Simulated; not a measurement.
# Hg4I4, a composed functional: a self-consistent calculation at fixed positions

Program: an electronic-structure code (development build), plane waves with its own PAW datasets. The cell is a known structure type with other elements put in, then strained and with its atoms displaced. It was generated, and needn't be a real material.

## Input

Lengths are in Å, energies in eV and positions fractional. Keys for the starting density, mixing and convergence are left out.

```yaml
crystal:
  lattice:
    - [4.452868, 0.003335, -0.066223]
    - [0.003335, 4.559594, -0.024982]
    - [-0.209022, -0.078851, 14.539195]
  atoms:
    - { symbol: Hg, position: [0.00298, 0.953042, 0.013201] }
    - { symbol: Hg, position: [0.516513, 0.982358, 0.494952] }
    - { symbol: Hg, position: [0.442583, 0.423702, 0.007207] }
    - { symbol: Hg, position: [0.950773, 0.51309, 0.514073] }
    - { symbol: I, position: [0.229685, 0.227605, 0.156508] }
    - { symbol: I, position: [0.255088, 0.323304, 0.666827] }
    - { symbol: I, position: [0.747675, 0.771711, 0.354546] }
    - { symbol: I, position: [0.793064, 0.771921, 0.845634] }
kpoints:
  mp_grid: { grid: [4, 4, 2], shift: [0.0, 0.5, 0.5] }
magnetization:
  spin_polarized: false
scf:
  occupations: { method: cold, width: 0.1113 }
  lower_state_search: "off"
hamiltonian:
  pseudopotentials: { kind: paw }
  xc: { exchange: { pbe: 0.46, rpw86: 0.54 }, correlation: lda }
total_charge: -1
basis:
  ecutwfc: 420
```

## Result

- Free energy: -86205.0283 eV per cell, -10775.6285 eV per atom (its zero depends on the PAW datasets)
- Energy extrapolated to zero smearing: -86205.0244 eV per cell
- Valence electrons: 149
- k-points at the start of the run: 16
- Spin: not polarised

Electrons near each atom are the smooth valence density's integral over a sphere (radii in Å: Hg 1.40, I 1.40). The spheres may overlap, only waves up to 11 Å⁻¹ are summed, and the values aren't ionic charges.

| Atom | Electrons |
|---|---|
| Hg 1 | 18.69 |
| Hg 2 | 18.75 |
| Hg 3 | 18.74 |
| Hg 4 | 18.67 |
| I 5 | 15.29 |
| I 6 | 15.16 |
| I 7 | 15.29 |
| I 8 | 15.14 |

Long-wave Fourier components of the smooth valence density, as its integral over the cell times exp(-iG·r), in electrons:

| h k l | d, Å | Re | Im |
|---|---|---|---|
| 0 0 1 | 14.534 | 0.15 | -0.23 |
| 0 0 2 | 7.267 | 49.1 | -4.95 |
| 0 0 3 | 4.845 | -0.46 | -8.19 |
| 0 1 0 | 4.559 | 0.61 | 1.59 |
| 1 0 0 | 4.452 | 4.83 | 0.20 |
| 0 1 -1 | 4.364 | 5.76 | 1.37 |
| 0 1 1 | 4.337 | 3.71 | -16.5 |
| 1 0 -1 | 4.292 | 4.91 | -16.0 |
| 1 0 1 | 4.222 | 4.67 | -11.1 |
| 0 1 -2 | 3.881 | 45.5 | -5.67 |
| 1 0 -2 | 3.846 | 42.4 | 6.76 |
| 0 1 2 | 3.843 | -41.2 | 11.5 |
| 1 0 2 | 3.747 | -45.2 | 1.09 |
| 0 0 4 | 3.634 | 22.3 | -5.54 |

This state isn't known to be the ground state.
